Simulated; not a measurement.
# Hg3Sr3O6, a composed functional: a self-consistent calculation at fixed positions

Program: an electronic-structure code (development build), plane waves with its own PAW datasets. The cell is a known structure type with other elements put in, at an estimated volume, with no exact symmetry. It was generated, and needn't be a real material.

## Input

Lengths are in Å, energies in eV and positions fractional. Keys for the starting density, mixing and convergence are left out.

```yaml
crystal:
  lattice:
    - [3.78775646, 0.00789714, -0.01002818]
    - [-1.88703955, 3.27396955, 0.00101814]
    - [-0.04968324, -0.02286179, 18.67364241]
  atoms:
    - { symbol: Hg, position: [0.388636, 0.006233, 0.668266] }
    - { symbol: Hg, position: [0.001812, 0.375592, 0.335219] }
    - { symbol: Hg, position: [0.617628, 0.617276, 0.00416] }
    - { symbol: Sr, position: [0.36227, 0.006371, 0.168076] }
    - { symbol: Sr, position: [0.051506, 0.413434, 0.832689] }
    - { symbol: Sr, position: [0.647383, 0.621396, 0.503605] }
    - { symbol: O, position: [0.609476, 0.602115, 0.114542] }
    - { symbol: O, position: [0.381038, 0.043851, 0.765974] }
    - { symbol: O, position: [0.000155, 0.368529, 0.433586] }
    - { symbol: O, position: [0.600935, 0.610366, 0.903727] }
    - { symbol: O, position: [0.000476, 0.366235, 0.226432] }
    - { symbol: O, position: [0.347427, 0.98657, 0.561702] }
kpoints:
  mp_grid: { grid: [6, 6, 1], shift: [0.5, 0.0, 0.5] }
magnetization:
  spin_polarized: false
scf:
  occupations: { method: fermi_dirac }
  lower_state_search: "off"
hamiltonian:
  pseudopotentials: { kind: paw }
  xc:
    exchange: { pbe: { weight: 1.0, kappa: 1.291, mu: 0.1176 } }
    correlation: lyp
basis:
  ecutwfc: 420
```

## Result

- Free energy: -54704.0922 eV per cell, -4558.6744 eV per atom (its zero depends on the PAW datasets)
- Energy extrapolated to zero smearing: -54704.0921 eV per cell
- Valence electrons: 126
- k-points at the start of the run: 18
- Spin: not polarised

Electrons near each atom are the smooth valence density's integral over a sphere (radii in Å: Hg 1.40, Sr 1.40, O 0.95). The spheres may overlap, only waves up to 11 Å⁻¹ are summed, and the values aren't ionic charges.

| Atom | Electrons |
|---|---|
| Hg 1 | 19.05 |
| Hg 2 | 18.99 |
| Hg 3 | 18.89 |
| Sr 4 | 8.29 |
| Sr 5 | 8.17 |
| Sr 6 | 8.18 |
| O 7 | 5.63 |
| O 8 | 5.75 |
| O 9 | 5.74 |
| O 10 | 5.71 |
| O 11 | 5.63 |
| O 12 | 5.65 |

Long-wave Fourier components of the smooth valence density, as the integral over the cell of the density times exp(-iG·r), in electrons:

| h k l | d, Å | Re | Im |
|---|---|---|---|
| 0 0 1 | 18.673 | -0.25 | -0.84 |
| 0 0 2 | 9.337 | -0.58 | -1.61 |
| 0 0 3 | 6.224 | 15.8 | -1.52 |
| 0 0 4 | 4.668 | -0.13 | 1.60 |
| 0 0 5 | 3.735 | 0.98 | 3.37 |
| 1 0 0 | 3.286 | -12.5 | -2.53 |
| 0 1 0 | 3.278 | -13.5 | -2.31 |
| 1 -1 0 | 3.274 | -9.74 | -1.07 |
| 1 0 -1 | 3.239 | -25.5 | 37.9 |
| 1 0 1 | 3.233 | -4.61 | -9.56 |
| 0 1 -1 | 3.230 | -5.83 | -6.93 |
| 0 1 1 | 3.227 | -23.5 | 38.2 |
| 1 -1 -1 | 3.226 | 7.99 | 1.15 |
| 1 -1 1 | 3.223 | 45.8 | 0.17 |

This state isn't known to be the ground state.
